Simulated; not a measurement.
# S4Cs2Fe2, r2SCAN: a self-consistent calculation at fixed positions

Program: an electronic-structure code (development build), plane waves with its own PAW datasets. The cell matches entry 1534325 of the Crystallography Open Database, at 1.001 times its volume per atom.

## Input

Lengths are in Å, energies in eV and positions fractional. Keys for the starting density, mixing and convergence are left out.

```yaml
crystal:
  lattice:
    - [0.0, 0.0, 5.421854]
    - [7.132438, 0.0, 0.0]
    - [3.566219, 5.962038, -2.710927]
  atoms:
    - { symbol: S, position: [0.0, 0.244, 0.0] }
    - { symbol: S, position: [0.0, 0.756, 0.0] }
    - { symbol: Cs, position: [0.329, 0.671, 0.658] }
    - { symbol: Cs, position: [0.671, 0.329, 0.342] }
    - { symbol: Fe, position: [0.242, 0.0, 0.0] }
    - { symbol: Fe, position: [0.758, 0.0, 0.0] }
    - { symbol: S, position: [0.651, 0.849, 0.302] }
    - { symbol: S, position: [0.349, 0.151, 0.698] }
kpoints:
  mp_grid: { grid: [4, 3, 3], shift: [0.0, 0.0, 0.5] }
magnetization:
  spin_polarized: false
scf:
  occupations: { method: fermi_dirac }
  lower_state_search: "off"
hamiltonian:
  pseudopotentials: { kind: paw }
  xc: r2scan
basis:
  ecutwfc: 500
```

## Result

- Free energy: -23972.5685 eV per cell, -2996.5711 eV per atom (its zero depends on the PAW datasets)
- Energy extrapolated to zero smearing: -23972.4200 eV per cell
- Valence electrons: 74
- k-points at the start of the run: 14
- Spin: not polarised

Electrons near each atom are the smooth valence density's integral over a sphere (radii in Å: S 1.32, Cs 1.40, Fe 1.40). The spheres may overlap, only waves up to 11 Å⁻¹ are summed, and the values aren't ionic charges.

| Atom | Electrons |
|---|---|
| S 1 | 5.38 |
| S 2 | 5.38 |
| Cs 3 | 6.68 |
| Cs 4 | 6.68 |
| Fe 5 | 16.03 |
| Fe 6 | 16.03 |
| S 7 | 5.33 |
| S 8 | 5.33 |

Long-wave Fourier components of the smooth valence density, as its integral over the cell times exp(-iG·r), in electrons:

| h k l | d, Å | Re | Im |
|---|---|---|---|
| 0 1 0 | 6.121 | 29.0 | 0.00 |
| 0 1 1 | 6.121 | 29.0 | 0.00 |
| 0 0 1 | 5.962 | 28.5 | 0.00 |
| 1 0 0 | 4.936 | -0.33 | 0.00 |
| 1 0 -1 | 4.936 | -0.33 | 0.00 |
| 1 1 0 | 4.316 | 3.56 | 0.00 |
| 1 -1 -1 | 4.316 | 3.56 | 0.00 |
| 0 2 1 | 3.566 | 32.6 | 0.00 |
| 1 1 1 | 3.496 | -0.62 | 0.00 |
| 1 1 -1 | 3.496 | -0.62 | 0.00 |
| 1 -1 0 | 3.496 | -0.62 | 0.00 |
| 1 -1 -2 | 3.496 | -0.62 | 0.00 |
| 0 1 2 | 3.472 | 26.2 | 0.00 |
| 0 1 -1 | 3.472 | 26.2 | 0.00 |

This state isn't known to be the ground state.
